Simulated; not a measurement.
# La4Al4O12, r2SCAN: a self-consistent calculation at fixed positions

Program: an electronic-structure code (development build), plane waves with its own PAW datasets. The cell is a slab in vacuum. It was generated, and needn't be a real material.

## Input

Lengths are in Å, energies in eV and positions fractional. Keys for the starting density, mixing and convergence are left out.

```yaml
crystal:
  lattice:
    - [5.387736, 0.0, 0.0]
    - [2.695055, -4.675686, 0.0]
    - [0.0, 0.0, 25.28808995]
  atoms:
    - { symbol: La, position: [0.429384, 0.483281, 0.43236866] }
    - { symbol: La, position: [0.764761, 0.776716, 0.60849636] }
    - { symbol: La, position: [0.807047, 0.825001, 0.35495066] }
    - { symbol: La, position: [0.131629, 0.098482, 0.52486598] }
    - { symbol: Al, position: [0.127542, 0.12414, 0.39143311] }
    - { symbol: Al, position: [0.465609, 0.471564, 0.56530621] }
    - { symbol: Al, position: [0.752548, 0.818552, 0.47815806] }
    - { symbol: Al, position: [0.150817, 0.119132, 0.65900176] }
    - { symbol: O, position: [0.935942, 0.962512, 0.44016159] }
    - { symbol: O, position: [0.234654, 0.365584, 0.60747125] }
    - { symbol: O, position: [0.777592, 0.303986, 0.35214463] }
    - { symbol: O, position: [0.115757, 0.656079, 0.52584621] }
    - { symbol: O, position: [0.274154, 0.770488, 0.34099824] }
    - { symbol: O, position: [0.612374, 0.103028, 0.52601132] }
    - { symbol: O, position: [0.371975, 0.296372, 0.34829345] }
    - { symbol: O, position: [0.618171, 0.571802, 0.52701318] }
    - { symbol: O, position: [0.466754, 0.965205, 0.43296096] }
    - { symbol: O, position: [0.779128, 0.232806, 0.6233152] }
    - { symbol: O, position: [0.932164, 0.461779, 0.42762381] }
    - { symbol: O, position: [0.285701, 0.804066, 0.61072772] }
kpoints:
  mp_grid: { grid: [4, 4, 1], shift: [0.0, 0.0, 0.0] }
magnetization:
  spin_polarized: false
scf:
  occupations: { method: fermi_dirac }
hamiltonian:
  pseudopotentials: { kind: paw }
  xc: r2scan
basis:
  ecutwfc: 500
efield:
  axis: 3
  dipole_correction: true
```

## Result

- Free energy: -34068.2218 eV per cell, -1703.4111 eV per atom (its zero depends on the PAW datasets)
- Energy extrapolated to zero smearing: -34068.1077 eV per cell
- Valence electrons: 128
- k-points at the start of the run: 10
- Spin: not polarised

Electrons near each atom are the smooth valence density's integral over a sphere (radii in Å: La 1.40, Al 1.40, O 0.95). The spheres may overlap, only waves up to 11 Å⁻¹ are summed, and the values aren't ionic charges.

| Atom | Electrons |
|---|---|
| La 1 | 8.18 |
| La 2 | 8.17 |
| La 3 | 8.19 |
| La 4 | 8.15 |
| Al 5 | 3.30 |
| Al 6 | 4.72 |
| Al 7 | 3.96 |
| Al 8 | 2.34 |
| O 9 | 5.85 |
| O 10 | 5.74 |
| O 11 | 5.60 |
| O 12 | 5.79 |
| O 13 | 5.54 |
| O 14 | 5.84 |
| O 15 | 5.53 |
| O 16 | 5.94 |
| O 17 | 5.88 |
| O 18 | 5.68 |
| O 19 | 5.80 |
| O 20 | 5.78 |

Long-wave Fourier components of the smooth valence density, as its integral over the cell times exp(-iG·r), in electrons:

| h k l | d, Å | Re | Im |
|---|---|---|---|
| 0 0 1 | 25.288 | -103 | -10.4 |
| 0 0 2 | 12.644 | 45.0 | 9.95 |
| 0 0 3 | 8.429 | 7.78 | 1.33 |
| 0 0 4 | 6.322 | -28.3 | -12.1 |
| 0 0 5 | 5.058 | 17.6 | 11.1 |
| 0 1 0 | 4.676 | 1.96 | 2.41 |
| 1 1 0 | 4.669 | 5.33 | 5.65 |
| 1 0 0 | 4.668 | -0.99 | 1.45 |
| 0 1 1 | 4.598 | -1.14 | -1.80 |
| 0 1 -1 | 4.598 | -1.85 | -3.01 |
| 1 1 1 | 4.591 | 0.36 | -5.91 |
| 1 1 -1 | 4.591 | -7.50 | -2.41 |
| 1 0 1 | 4.590 | 2.09 | 0.67 |
| 1 0 -1 | 4.590 | -0.51 | -3.18 |

This state isn't known to be the ground state.
